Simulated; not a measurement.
# Cu2Cr4O8, PBE +U: a self-consistent calculation at fixed positions

Program: an electronic-structure code (development build), plane waves with its own PAW datasets. The cell is strained, with displaced atoms. It was generated, and needn't be a real material.

## Input

Lengths are in Å, energies in eV and positions fractional. Keys for the starting density, mixing and convergence are left out.

```yaml
crystal:
  lattice:
    - [-3.084367, 2.942685, 3.900878]
    - [2.967321, -2.992897, 3.849091]
    - [3.127084, 3.035614, -3.939786]
  atoms:
    - { symbol: Cu, position: [0.646314, 0.361378, 0.268556] }
    - { symbol: Cu, position: [0.405724, 0.645328, 0.777984] }
    - { symbol: Cr, position: [0.031125, 0.022387, 0.041945] }
    - { symbol: Cr, position: [0.002055, 0.50707, 0.986709] }
    - { symbol: Cr, position: [0.521082, 0.993215, 0.499538] }
    - { symbol: Cr, position: [0.002877, 0.005994, 0.517509] }
    - { symbol: O, position: [0.786513, 0.248476, 0.521392] }
    - { symbol: O, position: [0.261257, 0.261926, 0.495917] }
    - { symbol: O, position: [0.217289, 0.235664, 0.952259] }
    - { symbol: O, position: [0.248795, 0.789934, 0.058264] }
    - { symbol: O, position: [0.224878, 0.765186, 0.491249] }
    - { symbol: O, position: [0.749598, 0.205747, 0.967487] }
    - { symbol: O, position: [0.770105, 0.71761, 0.029681] }
    - { symbol: O, position: [0.738552, 0.775868, 0.515051] }
kpoints:
  mp_grid: { grid: [4, 4, 4], shift: [0.0, 0.5, 0.0] }
magnetization:
  spin_polarized: true
scf:
  occupations: { method: gaussian, width: 0.0418 }
hamiltonian:
  pseudopotentials: { kind: paw }
  xc: pbe
  hubbard: { projectors: atomic, sites: [{ species: Cr, l: d, u_eff: 6.82 }] }
basis:
  ecutwfc: 420
```

## Result

- Free energy: -31280.6508 eV per cell, -2234.3322 eV per atom (its zero depends on the PAW datasets)
- Energy extrapolated to zero smearing: -31280.6482 eV per cell
- Valence electrons: 142
- k-points at the start of the run: 32
- Spin: collinear
- Total spin moment of the cell: about 10.0 μB

Electrons near each atom are the smooth valence density's integral over a sphere (radii in Å: Cu 1.40, Cr 1.40, O 0.95). The spheres may overlap, only waves up to 11 Å⁻¹ are summed, and the values aren't ionic charges. The spin moments are the program's own, from other spheres that don't overlap.

| Atom | Electrons | Spin moment, μB |
|---|---|---|
| Cu 1 | 19.17 | -0.51 |
| Cu 2 | 19.34 | -0.57 |
| Cr 3 | 14.03 | 2.55 |
| Cr 4 | 14.27 | 2.39 |
| Cr 5 | 14.34 | 2.42 |
| Cr 6 | 14.30 | 2.44 |
| O 7 | 5.86 | -0.18 |
| O 8 | 5.73 | -0.24 |
| O 9 | 5.78 | -0.20 |
| O 10 | 5.87 | -0.15 |
| O 11 | 5.71 | -0.23 |
| O 12 | 5.72 | -0.19 |
| O 13 | 5.78 | -0.20 |
| O 14 | 5.78 | -0.20 |

Long-wave Fourier components of the smooth valence density, as its integral over the cell times exp(-iG·r), in electrons:

| h k l | d, Å | Re | Im |
|---|---|---|---|
| 1 0 -1 | 4.860 | 1.85 | -2.15 |
| 0 1 -1 | 4.762 | -2.58 | 4.36 |
| 0 1 0 | 4.721 | 5.11 | -0.75 |
| 1 0 0 | 4.704 | 1.94 | 2.89 |
| 0 0 1 | 4.296 | -0.11 | -0.39 |
| 1 -1 0 | 4.237 | -2.11 | 1.69 |
| 1 1 -1 | 3.873 | -3.22 | -1.45 |
| 1 -1 -1 | 3.046 | 30.0 | -3.36 |
| 1 -1 1 | 2.989 | -29.6 | 2.86 |
| 1 1 -2 | 2.921 | -28.1 | 4.46 |
| 2 0 -1 | 2.876 | 27.9 | -6.43 |
| 0 2 -1 | 2.842 | -27.0 | -10.6 |
| 1 1 0 | 2.835 | 26.8 | -8.39 |
| 1 0 -2 | 2.601 | 34.9 | 7.26 |

This state isn't known to be the ground state.
